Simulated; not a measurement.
# Ba3TlTa2O9, PBE: a self-consistent calculation at fixed positions

Program: an electronic-structure code (development build), plane waves with its own PAW datasets. The cell is a known structure type with other elements put in, then strained and with its atoms displaced. It was generated, and needn't be a real material.

## Input

Lengths are in Å, energies in eV and positions fractional. Keys for the starting density, mixing and convergence are left out.

```yaml
crystal:
  lattice:
    - [5.869582, -0.076278, -0.139902]
    - [-3.000844, 5.341926, 0.173622]
    - [-0.171982, 0.147158, 7.439542]
  atoms:
    - { symbol: Ba, position: [0.341531, 0.668217, 0.672002] }
    - { symbol: Ba, position: [0.668038, 0.316879, 0.324448] }
    - { symbol: Ba, position: [0.995259, 0.989015, 0.997054] }
    - { symbol: Tl, position: [0.005362, 0.989799, 0.503532] }
    - { symbol: Ta, position: [0.324642, 0.652956, 0.170816] }
    - { symbol: Ta, position: [0.670382, 0.343514, 0.809087] }
    - { symbol: O, position: [0.493195, 0.999096, 0.995258] }
    - { symbol: O, position: [0.990162, 0.489549, 0.996399] }
    - { symbol: O, position: [0.499394, 0.489991, 0.004656] }
    - { symbol: O, position: [0.166156, 0.345493, 0.325878] }
    - { symbol: O, position: [0.662498, 0.827517, 0.330022] }
    - { symbol: O, position: [0.17729, 0.82445, 0.323443] }
    - { symbol: O, position: [0.331347, 0.168572, 0.672735] }
    - { symbol: O, position: [0.810541, 0.650443, 0.666491] }
    - { symbol: O, position: [0.838764, 0.178456, 0.671298] }
kpoints:
  mp_grid: { grid: [4, 4, 3], shift: [0.0, 0.5, 0.0] }
magnetization:
  spin_polarized: false
scf:
  occupations: { method: fermi_dirac }
  lower_state_search: "off"
hamiltonian:
  pseudopotentials: { kind: paw }
  xc: pbe
basis:
  ecutwfc: 420
```

## Result

- Free energy: -54278.6081 eV per cell, -3618.5739 eV per atom (its zero depends on the PAW datasets)
- Energy extrapolated to zero smearing: -54278.5232 eV per cell
- Valence electrons: 123
- k-points at the start of the run: 24
- Spin: not polarised

Electrons near each atom are the smooth valence density's integral over a sphere (radii in Å: Ba 1.40, Tl 1.40, Ta 1.40, O 0.95). The spheres may overlap, only waves up to 11 Å⁻¹ are summed, and the values aren't ionic charges.

| Atom | Electrons |
|---|---|
| Ba 1 | 7.35 |
| Ba 2 | 7.35 |
| Ba 3 | 7.35 |
| Tl 4 | 11.55 |
| Ta 5 | 11.35 |
| Ta 6 | 11.51 |
| O 7 | 5.63 |
| O 8 | 5.68 |
| O 9 | 5.63 |
| O 10 | 5.69 |
| O 11 | 5.67 |
| O 12 | 5.65 |
| O 13 | 5.73 |
| O 14 | 5.75 |
| O 15 | 5.65 |

Long-wave Fourier components of the smooth valence density, as its integral over the cell times exp(-iG·r), in electrons:

| h k l | d, Å | Re | Im |
|---|---|---|---|
| 0 0 1 | 7.429 | -0.31 | 0.81 |
| 0 1 0 | 5.300 | -1.97 | -0.06 |
| 1 -1 0 | 5.184 | -0.33 | -0.60 |
| 1 0 0 | 5.079 | -0.24 | -0.02 |
| 0 1 1 | 4.395 | 1.06 | -0.18 |
| 1 -1 -1 | 4.375 | -26.0 | -0.83 |
| 0 1 -1 | 4.238 | -25.6 | -0.11 |
| 1 0 -1 | 4.236 | 2.37 | -0.36 |
| 1 0 1 | 4.151 | -25.6 | -1.15 |
| 1 -1 1 | 4.137 | 2.12 | 1.65 |
| 0 0 2 | 3.715 | -4.23 | -1.64 |
| 1 -1 -2 | 3.108 | 3.70 | 0.95 |
| 0 1 2 | 3.098 | 17.3 | 3.02 |
| 1 -2 0 | 3.059 | 16.9 | -2.58 |

This state isn't known to be the ground state.
